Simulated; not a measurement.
# Ga3Os3Tm3, PBE: a self-consistent calculation at fixed positions

Program: an electronic-structure code (development build), plane waves with its own PAW datasets. The cell is a known structure type with other elements put in, then strained and with its atoms displaced. It was generated, and needn't be a real material.

## Input

Lengths are in Å, energies in eV and positions fractional. Keys for the starting density, mixing and convergence are left out.

```yaml
crystal:
  lattice:
    - [3.618438, 6.473026, 0.106307]
    - [-3.670434, 6.503046, -0.033395]
    - [0.068396, 0.020609, 3.450058]
  atoms:
    - { symbol: Ga, position: [0.733915, 0.2673, 0.505206] }
    - { symbol: Ga, position: [0.270908, 0.997442, 0.5089] }
    - { symbol: Ga, position: [0.993206, 0.741659, 0.498598] }
    - { symbol: Os, position: [0.335551, 0.336464, 0.475377] }
    - { symbol: Os, position: [0.675003, 0.654104, 0.483403] }
    - { symbol: Tm, position: [0.401995, 0.600153, 0.997405] }
    - { symbol: Tm, position: [0.588048, 0.995636, 0.00264] }
    - { symbol: Tm, position: [0.994609, 0.401347, 0.983155] }
    - { symbol: Os, position: [0.994869, 0.004915, 0.013439] }
kpoints:
  mp_grid: { grid: [3, 3, 5], shift: [0.0, 0.5, 0.0] }
magnetization:
  spin_polarized: false
scf:
  occupations: { method: fermi_dirac }
  lower_state_search: "off"
hamiltonian:
  pseudopotentials: { kind: paw }
  xc: pbe
basis:
  ecutwfc: 420
```

## Result

- Free energy: -84237.9876 eV per cell, -9359.7764 eV per atom (its zero depends on the PAW datasets)
- Energy extrapolated to zero smearing: -84237.4570 eV per cell
- Valence electrons: 156
- k-points at the start of the run: 23
- Spin: not polarised

Electrons near each atom are the smooth valence density's integral over a sphere (radii in Å: Ga 1.40, Os 1.40, Tm 1.40). The spheres may overlap, only waves up to 11 Å⁻¹ are summed, and the values aren't ionic charges.

| Atom | Electrons |
|---|---|
| Ga 1 | 12.28 |
| Ga 2 | 12.19 |
| Ga 3 | 12.21 |
| Os 4 | 14.84 |
| Os 5 | 14.92 |
| Tm 6 | 21.11 |
| Tm 7 | 21.11 |
| Tm 8 | 21.16 |
| Os 9 | 14.91 |

Long-wave Fourier components of the smooth valence density, as its integral over the cell times exp(-iG·r), in electrons:

| h k l | d, Å | Re | Im |
|---|---|---|---|
| 1 1 0 | 6.487 | -3.66 | -2.50 |
| 0 1 0 | 6.375 | -4.26 | 0.08 |
| 1 0 0 | 6.329 | -4.38 | 1.07 |
| 1 2 0 | 3.733 | -3.58 | 14.5 |
| 2 1 0 | 3.705 | 1.07 | -14.6 |
| 1 -1 0 | 3.642 | -2.45 | 13.1 |
| 0 0 1 | 3.448 | 11.5 | -1.00 |
| 2 2 0 | 3.244 | 18.8 | 1.50 |
| 0 2 0 | 3.188 | 19.1 | 1.06 |
| 2 0 0 | 3.164 | 19.4 | 4.55 |
| 1 0 1 | 3.080 | 0.62 | 1.12 |
| 0 1 -1 | 3.069 | 1.05 | 1.24 |
| 1 1 1 | 3.060 | 2.56 | -2.04 |
| 1 1 -1 | 3.030 | -1.86 | -1.51 |

This state isn't known to be the ground state.
